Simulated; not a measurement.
# MnFe2Si, PBE with spin-orbit coupling: a self-consistent calculation at fixed positions

Program: an electronic-structure code (development build), plane waves with its own PAW datasets. The cell is strained, with displaced atoms. It was generated, and needn't be a real material.

## Input

Lengths are in Å, energies in eV and positions fractional. Keys for the starting density, mixing and convergence are left out.

```yaml
crystal:
  lattice:
    - [-0.070249, 2.780407, 2.87195]
    - [2.730514, -0.077852, 2.879552]
    - [2.638794, 2.696289, 0.013868]
  atoms:
    - { symbol: Mn, position: [0.99001, 0.010664, 0.021504], spin: 4.5, spin_axis: [0.93038, 0.35353, -0.09699] }
    - { symbol: Fe, position: [0.259051, 0.249402, 0.236924], spin: 4, spin_axis: [0.93038, 0.35353, -0.09699] }
    - { symbol: Fe, position: [0.764034, 0.729059, 0.746453], spin: 4, spin_axis: [0.93038, 0.35353, -0.09699] }
    - { symbol: Si, position: [0.504415, 0.499263, 0.500093] }
kpoints:
  mp_grid: { grid: [6, 6, 6], shift: [0.5, 0.0, 0.5] }
magnetization:
  noncollinear: true
  spin_orbit: true
scf:
  occupations: { method: fermi_dirac }
hamiltonian:
  pseudopotentials: { kind: paw_fr }
  xc: pbe
basis:
  ecutwfc: 420
```

## Result

- Free energy: -13497.3669 eV per cell, -3374.3417 eV per atom (its zero depends on the PAW datasets)
- Energy extrapolated to zero smearing: -13497.3138 eV per cell
- Valence electrons: 51
- k-points at the start of the run: 216
- Spin: spinor wavefunctions
- Total spin moment of the cell: about (2.8, 1.1, -0.3) μB

Electrons near each atom are the smooth valence density's integral over a sphere (radii in Å: Mn 1.40, Fe 1.40, Si 1.40). The spheres may overlap, only waves up to 11 Å⁻¹ are summed, and the values aren't ionic charges. The spin moments are the program's own, under a smooth weight round each atom that overlaps its neighbours', so an atom can show some of a neighbour's spin and they needn't add up to the total.

| Atom | Electrons | Spin moment (x, y, z), μB |
|---|---|---|
| Mn 1 | 15.13 | 2.04, 0.77, -0.21 |
| Fe 2 | 16.39 | 0.38, 0.15, -0.04 |
| Fe 3 | 16.40 | 0.37, 0.14, -0.04 |
| Si 4 | 4.04 | -0.01, 0.00, 0.00 |

Long-wave Fourier components of the smooth valence density, as the integral over the cell of the density times exp(-iG·r), in electrons:

| h k l | d, Å | Re | Im |
|---|---|---|---|
| 0 1 0 | 3.288 | 8.02 | -0.85 |
| 1 0 0 | 3.276 | 9.95 | 0.70 |
| 1 1 1 | 3.162 | 9.83 | -1.44 |
| 0 0 1 | 3.141 | 10.1 | -1.41 |
| 1 1 0 | 2.869 | -11.3 | 0.04 |
| 1 0 1 | 2.774 | -11.2 | -0.31 |
| 0 1 1 | 2.716 | -11.1 | -4.59 |
| 1 -1 0 | 2.000 | 24.0 | -1.37 |
| 2 1 1 | 1.997 | 24.1 | -0.99 |
| 0 1 -1 | 1.992 | 24.0 | 0.76 |
| 1 2 1 | 1.980 | 23.6 | 0.38 |
| 1 0 -1 | 1.965 | 23.4 | -0.60 |
| 1 1 2 | 1.886 | 22.3 | -0.33 |
| 1 2 0 | 1.728 | 8.04 | -0.35 |

This state isn't known to be the ground state.
